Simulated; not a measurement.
# ISnNa2S4, PBE0: a self-consistent calculation at fixed positions

Program: an electronic-structure code (development build), plane waves with its own PAW datasets. The cell is a known structure type with other elements put in, at an estimated volume. It was generated, and needn't be a real material.

## Input

Lengths are in Å, energies in eV and positions fractional. Keys for the starting density, mixing and convergence are left out.

```yaml
crystal:
  lattice:
    - [4.786615, 4.858295, 0.0]
    - [4.786615, -4.858295, 0.0]
    - [4.793937, 0.0, -4.822476]
  atoms:
    - { symbol: I, position: [0.0054, 0.9946, 0.5] }
    - { symbol: Sn, position: [0.25505, 0.74495, 0.0] }
    - { symbol: Na, position: [0.7966, 0.2034, 0.0] }
    - { symbol: Na, position: [0.5373, 0.4627, 0.5] }
    - { symbol: S, position: [0.6156, 0.8502, 0.9741] }
    - { symbol: S, position: [0.1498, 0.3844, 0.0259] }
    - { symbol: S, position: [0.3335, 0.0803, 0.5618] }
    - { symbol: S, position: [0.9197, 0.6665, 0.4382] }
kpoints:
  mp_grid: { grid: [2, 2, 2], shift: [0, 0, 0] }
magnetization:
  spin_polarized: false
scf:
  occupations: { method: fermi_dirac }
hamiltonian:
  pseudopotentials: { kind: paw }
  xc: pbe0
total_charge: 1
basis:
  ecutwfc: 420
```

## Result

The hybrid ran on the mesh above. Its free energy and density were then corrected to a 3×3×4 mesh, by adding the change that a PBE run showed between the two meshes.

- Free energy: -20134.1910 eV per cell, -2516.7739 eV per atom (its zero depends on the PAW datasets)
- Valence electrons: 72
- k-points at the start of the run: 6
- Spin: not polarised

Electrons near each atom are the smooth valence density's integral over a sphere (radii in Å: I 1.40, Sn 1.40, Na 1.40, S 1.32). The spheres may overlap, only waves up to 11 Å⁻¹ are summed, and the values aren't ionic charges.

| Atom | Electrons |
|---|---|
| I 1 | 14.91 |
| Sn 2 | 12.18 |
| Na 3 | 8.14 |
| Na 4 | 8.25 |
| S 5 | 5.26 |
| S 6 | 5.26 |
| S 7 | 5.26 |
| S 8 | 5.26 |

Long-wave Fourier components of the smooth valence density, as its integral over the cell times exp(-iG·r), in electrons:

| h k l | d, Å | Re | Im |
|---|---|---|---|
| 0 1 1 | 5.571 | -5.48 | 7.71 |
| 1 0 1 | 5.571 | -5.48 | -7.71 |
| 0 1 0 | 5.565 | 9.23 | 4.99 |
| 1 0 0 | 5.565 | 9.23 | -4.99 |
| 1 -1 0 | 4.858 | 3.62 | 0.51 |
| 0 0 1 | 4.822 | -2.17 | 0.00 |
| 1 1 1 | 4.787 | -2.21 | 0.00 |
| 1 -1 1 | 3.423 | -31.1 | 20.6 |
| 1 -1 -1 | 3.423 | -31.1 | 20.6 |
| 0 2 1 | 3.410 | -32.5 | 3.94 |
| 2 0 1 | 3.410 | -32.5 | -3.94 |
| 1 1 2 | 3.400 | 22.2 | 0.00 |
| 1 1 0 | 3.395 | 22.2 | 0.00 |
| 1 -2 -1 | 2.924 | -8.40 | -1.23 |

This state isn't known to be the ground state.
